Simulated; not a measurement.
# Na6S8Sb2, BLYP: a self-consistent calculation at fixed positions

Program: an electronic-structure code (development build), plane waves with its own PAW datasets. The cell is strained, with displaced atoms. It was generated, and needn't be a real material.

## Input

Lengths are in Å, energies in eV and positions fractional. Keys for the starting density, mixing and convergence are left out.

```yaml
crystal:
  lattice:
    - [7.373985, -0.03775, 0.038256]
    - [-0.03775, 7.391156, -0.055658]
    - [0.038919, -0.056623, 7.562823]
  atoms:
    - { symbol: Na, position: [0.025107, 0.493907, 0.029522] }
    - { symbol: Na, position: [0.469801, 0.022439, 0.936304] }
    - { symbol: Na, position: [0.451453, 0.992331, 0.445796] }
    - { symbol: Na, position: [0.010261, 0.497536, 0.515101] }
    - { symbol: Na, position: [0.04824, 0.010293, 0.49007] }
    - { symbol: Na, position: [0.468186, 0.53355, 0.007773] }
    - { symbol: S, position: [0.200215, 0.202729, 0.152004] }
    - { symbol: S, position: [0.156479, 0.806741, 0.78633] }
    - { symbol: S, position: [0.820834, 0.820763, 0.214716] }
    - { symbol: S, position: [0.796841, 0.216306, 0.840009] }
    - { symbol: S, position: [0.751689, 0.306225, 0.293475] }
    - { symbol: S, position: [0.681143, 0.714975, 0.661759] }
    - { symbol: S, position: [0.306855, 0.712766, 0.287552] }
    - { symbol: S, position: [0.361961, 0.291111, 0.674595] }
    - { symbol: Sb, position: [0.999507, 0.021705, 0.996143] }
    - { symbol: Sb, position: [0.470541, 0.511886, 0.508295] }
kpoints:
  mp_grid: { grid: [3, 3, 3], shift: [0.5, 0.5, 0.0] }
magnetization:
  spin_polarized: false
scf:
  occupations: { method: fermi_dirac, width: 0.0481 }
  lower_state_search: "off"
hamiltonian:
  pseudopotentials: { kind: paw }
  xc: blyp
basis:
  ecutwfc: 420
```

## Result

- Free energy: -29201.9840 eV per cell, -1825.1240 eV per atom (its zero depends on the PAW datasets)
- Energy extrapolated to zero smearing: -29201.9792 eV per cell
- Valence electrons: 132
- k-points at the start of the run: 14
- Spin: not polarised

Electrons near each atom are the smooth valence density's integral over a sphere (radii in Å: Na 1.40, S 1.32, Sb 1.40). The spheres may overlap, only waves up to 11 Å⁻¹ are summed, and the values aren't ionic charges.

| Atom | Electrons |
|---|---|
| Na 1 | 8.22 |
| Na 2 | 8.20 |
| Na 3 | 8.25 |
| Na 4 | 8.17 |
| Na 5 | 8.18 |
| Na 6 | 8.16 |
| S 7 | 5.38 |
| S 8 | 5.24 |
| S 9 | 5.13 |
| S 10 | 5.24 |
| S 11 | 5.07 |
| S 12 | 5.21 |
| S 13 | 5.23 |
| S 14 | 5.42 |
| Sb 15 | 13.14 |
| Sb 16 | 13.14 |

Long-wave Fourier components of the smooth valence density, as the integral over the cell of the density times exp(-iG·r), in electrons:

| h k l | d, Å | Re | Im |
|---|---|---|---|
| 0 0 1 | 7.562 | 0.11 | -1.24 |
| 0 1 0 | 7.390 | 1.23 | -1.07 |
| 1 0 0 | 7.373 | 1.42 | -10.6 |
| 0 1 -1 | 5.325 | 11.4 | -6.07 |
| 1 0 1 | 5.306 | 13.9 | -1.76 |
| 1 0 -1 | 5.252 | 14.1 | 6.04 |
| 1 -1 0 | 5.246 | 10.7 | 2.17 |
| 0 1 1 | 5.246 | 13.1 | -4.53 |
| 1 1 0 | 5.194 | 13.3 | -4.59 |
| 1 -1 1 | 4.347 | 2.91 | 5.80 |
| 1 1 -1 | 4.288 | 4.50 | 1.97 |
| 1 -1 -1 | 4.275 | -4.37 | 2.94 |
| 1 1 1 | 4.274 | -1.28 | 2.44 |
| 0 0 2 | 3.781 | 39.7 | 2.62 |

This state isn't known to be the ground state.
